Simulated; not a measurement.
# CoO4Sn2, PBE: a self-consistent calculation at fixed positions

Program: an electronic-structure code (development build), plane waves with its own PAW datasets. The cell is a known structure type with other elements put in, then strained and with its atoms displaced. It was generated, and needn't be a real material.

## Input

Lengths are in Å, energies in eV and positions fractional. Keys for the starting density, mixing and convergence are left out.

```yaml
crystal:
  lattice:
    - [-0.187929, 3.73326, -0.031351]
    - [3.795531, -0.187929, -0.039396]
    - [1.863935, 1.82052, -6.121961]
  atoms:
    - { symbol: Co, position: [0.002224, 0.008182, 0.014589] }
    - { symbol: O, position: [0.506157, 0.986702, 0.998476] }
    - { symbol: O, position: [0.98905, 0.506697, 0.001751] }
    - { symbol: Sn, position: [0.334056, 0.346613, 0.289458] }
    - { symbol: Sn, position: [0.651473, 0.673987, 0.686434] }
    - { symbol: O, position: [0.717162, 0.265451, 0.495712] }
    - { symbol: O, position: [0.249249, 0.759491, 0.485772] }
kpoints:
  mp_grid: { grid: [5, 5, 3], shift: [0.5, 0.0, 0.5] }
magnetization:
  spin_polarized: false
scf:
  occupations: { method: fermi_dirac }
  lower_state_search: "off"
hamiltonian:
  pseudopotentials: { kind: paw }
  xc: pbe
basis:
  ecutwfc: 420
```

## Result

- Free energy: -19440.4262 eV per cell, -2777.2037 eV per atom (its zero depends on the PAW datasets)
- Energy extrapolated to zero smearing: -19440.3534 eV per cell
- Valence electrons: 69
- k-points at the start of the run: 38
- Spin: not polarised

Electrons near each atom are the smooth valence density's integral over a sphere (radii in Å: Co 1.39, O 0.95, Sn 1.40). The spheres may overlap, only waves up to 11 Å⁻¹ are summed, and the values aren't ionic charges.

| Atom | Electrons |
|---|---|
| Co 1 | 17.46 |
| O 2 | 5.63 |
| O 3 | 5.61 |
| Sn 4 | 12.13 |
| Sn 5 | 12.15 |
| O 6 | 5.66 |
| O 7 | 5.67 |

Long-wave Fourier components of the smooth valence density, as its integral over the cell times exp(-iG·r), in electrons:

| h k l | d, Å | Re | Im |
|---|---|---|---|
| 0 0 1 | 6.085 | 8.02 | -2.64 |
| 0 1 1 | 3.633 | 1.87 | -1.41 |
| 0 1 0 | 3.589 | 3.78 | 0.56 |
| 1 0 1 | 3.574 | 2.68 | -2.33 |
| 1 0 0 | 3.539 | 2.53 | -0.21 |
| 0 0 2 | 3.042 | 17.3 | -3.22 |
| 0 1 2 | 2.796 | 25.1 | -0.94 |
| 1 -1 0 | 2.794 | 10.5 | 0.61 |
| 1 0 2 | 2.766 | 25.3 | 0.60 |
| 0 1 -1 | 2.736 | 26.2 | -1.07 |
| 1 0 -1 | 2.717 | 27.3 | 1.12 |
| 1 -1 -1 | 2.542 | 7.45 | 2.38 |
| 1 -1 1 | 2.537 | 6.67 | 0.45 |
| 1 1 1 | 2.528 | 9.35 | -1.98 |

This state isn't known to be the ground state.
